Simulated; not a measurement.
# CH4, B3LYP: a self-consistent calculation at fixed positions

Program: an electronic-structure code (development build), plane waves with its own PAW datasets. The system is an isolated atom, molecule or cluster in a periodic box.

## Input

Lengths are in Å, energies in eV and positions fractional. Keys for the starting density, mixing and convergence are left out.

```yaml
crystal:
  lattice:
    - [13.398681, 0.0, 0.0]
    - [0.0, 13.512788, 0.0]
    - [0.0, 0.0, 13.457342]
  atoms:
    - { symbol: C, position: [0.505568989, 0.512896727, 0.501971819] }
    - { symbol: H, position: [0.544302773, 0.516669868, 0.436026539] }
    - { symbol: H, position: [0.437935504, 0.565762577, 0.504899487] }
    - { symbol: H, position: [0.471215677, 0.434237423, 0.502522034] }
    - { symbol: H, position: [0.562064496, 0.506530731, 0.563973461] }
kpoints:
  mp_grid: { grid: [1, 1, 1], shift: [0, 0, 0] }
magnetization:
  spin_polarized: false
scf:
  occupations: { method: fermi_dirac, width: 0.0278 }
hamiltonian:
  pseudopotentials: { kind: paw }
  xc: b3lyp
total_charge: 1
basis:
  ecutwfc: 420
```

## Result

- Free energy: -304.5618 eV per cell, -60.9124 eV per atom (its zero depends on the PAW datasets)
- Valence electrons: 7
- k-points at the start of the run: 1
- Spin: not polarised

Electrons near each atom are the smooth valence density's integral over a sphere (radii in Å: C 1.06, H 0.66). The spheres may overlap, only waves up to 11 Å⁻¹ are summed, and the values aren't ionic charges.

| Atom | Electrons |
|---|---|
| C 1 | 4.29 |
| H 2 | 0.93 |
| H 3 | 0.72 |
| H 4 | 0.63 |
| H 5 | 0.74 |

Long-wave Fourier components of the smooth valence density, as its integral over the cell times exp(-iG·r), in electrons:

| h k l | d, Å | Re | Im |
|---|---|---|---|
| 0 1 0 | 13.513 | -6.73 | 0.44 |
| 0 0 1 | 13.457 | -6.73 | 0.05 |
| 1 0 0 | 13.399 | -6.69 | 0.23 |
| 0 1 1 | 9.535 | 6.49 | -0.48 |
| 0 1 -1 | 9.535 | 6.43 | -0.37 |
| 1 1 0 | 9.514 | 6.45 | -0.66 |
| 1 -1 0 | 9.514 | 6.41 | 0.17 |
| 1 0 1 | 9.495 | 6.42 | -0.23 |
| 1 0 -1 | 9.495 | 6.44 | -0.14 |
| 1 1 1 | 7.769 | -6.22 | 0.65 |
| 1 1 -1 | 7.769 | -6.18 | 0.56 |
| 1 -1 1 | 7.769 | -6.12 | -0.15 |
| 1 -1 -1 | 7.769 | -6.19 | -0.22 |
| 0 2 0 | 6.756 | 5.97 | -0.82 |

This state isn't known to be the ground state.
